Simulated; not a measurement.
# Zn3Ir3As3, PBE: a self-consistent calculation at fixed positions

Program: an electronic-structure code (development build), plane waves with its own PAW datasets. The cell is a known structure type with other elements put in, then strained and with its atoms displaced. It was generated, and needn't be a real material.

## Input

Lengths are in Å, energies in eV and positions fractional. Keys for the starting density, mixing and convergence are left out.

```yaml
crystal:
  lattice:
    - [6.33882, 0.001611, 0.216022]
    - [-3.168015, 5.41437, -0.037541]
    - [0.123775, 0.046624, 3.733731]
  atoms:
    - { symbol: Zn, position: [0.621857, 0.025897, 0.495551] }
    - { symbol: Zn, position: [0.400017, 0.372324, 0.504901] }
    - { symbol: Zn, position: [0.991586, 0.579528, 0.549308] }
    - { symbol: Ir, position: [0.238334, 0.012595, 0.955075] }
    - { symbol: Ir, position: [0.721931, 0.749239, 0.002782] }
    - { symbol: Ir, position: [0.001516, 0.237007, 0.975012] }
    - { symbol: As, position: [0.962053, 0.99464, 0.53343] }
    - { symbol: As, position: [0.317407, 0.667925, 0.008221] }
    - { symbol: As, position: [0.663049, 0.375307, 0.060513] }
kpoints:
  mp_grid: { grid: [4, 4, 5], shift: [0.5, 0.5, 0.5] }
magnetization:
  spin_polarized: false
scf:
  occupations: { method: fermi_dirac, width: 0.0237 }
  lower_state_search: "off"
hamiltonian:
  pseudopotentials: { kind: paw }
  xc: pbe
basis:
  ecutwfc: 420
```

## Result

- Free energy: -60327.3424 eV per cell, -6703.0380 eV per atom (its zero depends on the PAW datasets)
- Energy extrapolated to zero smearing: -60327.3408 eV per cell
- Valence electrons: 132
- k-points at the start of the run: 40
- Spin: not polarised

Electrons near each atom are the smooth valence density's integral over a sphere (radii in Å: Zn 1.40, Ir 1.40, As 1.40). The spheres may overlap, only waves up to 11 Å⁻¹ are summed, and the values aren't ionic charges.

| Atom | Electrons |
|---|---|
| Zn 1 | 11.48 |
| Zn 2 | 11.61 |
| Zn 3 | 11.40 |
| Ir 4 | 16.33 |
| Ir 5 | 16.65 |
| Ir 6 | 16.59 |
| As 7 | 15.40 |
| As 8 | 14.58 |
| As 9 | 14.83 |

Long-wave Fourier components of the smooth valence density, as its integral over the cell times exp(-iG·r), in electrons:

| h k l | d, Å | Re | Im |
|---|---|---|---|
| 1 -1 0 | 5.465 | 12.3 | 1.64 |
| 1 0 0 | 5.462 | 7.72 | 3.64 |
| 0 1 0 | 5.414 | 6.49 | -2.76 |
| 0 0 1 | 3.726 | 18.3 | 5.49 |
| 1 0 1 | 3.185 | 0.74 | 4.09 |
| 2 -1 0 | 3.164 | 3.46 | 10.6 |
| 1 -1 1 | 3.146 | -0.79 | 2.01 |
| 1 -2 0 | 3.136 | 14.8 | 8.04 |
| 1 1 0 | 3.134 | 8.94 | -2.30 |
| 0 1 1 | 3.107 | -7.88 | 10.3 |
| 0 1 -1 | 3.034 | -5.15 | -0.49 |
| 1 -1 -1 | 3.016 | 0.89 | -1.93 |
| 1 0 -1 | 2.982 | -10.2 | -13.1 |
| 2 -2 0 | 2.733 | 2.25 | -2.00 |

This state isn't known to be the ground state.
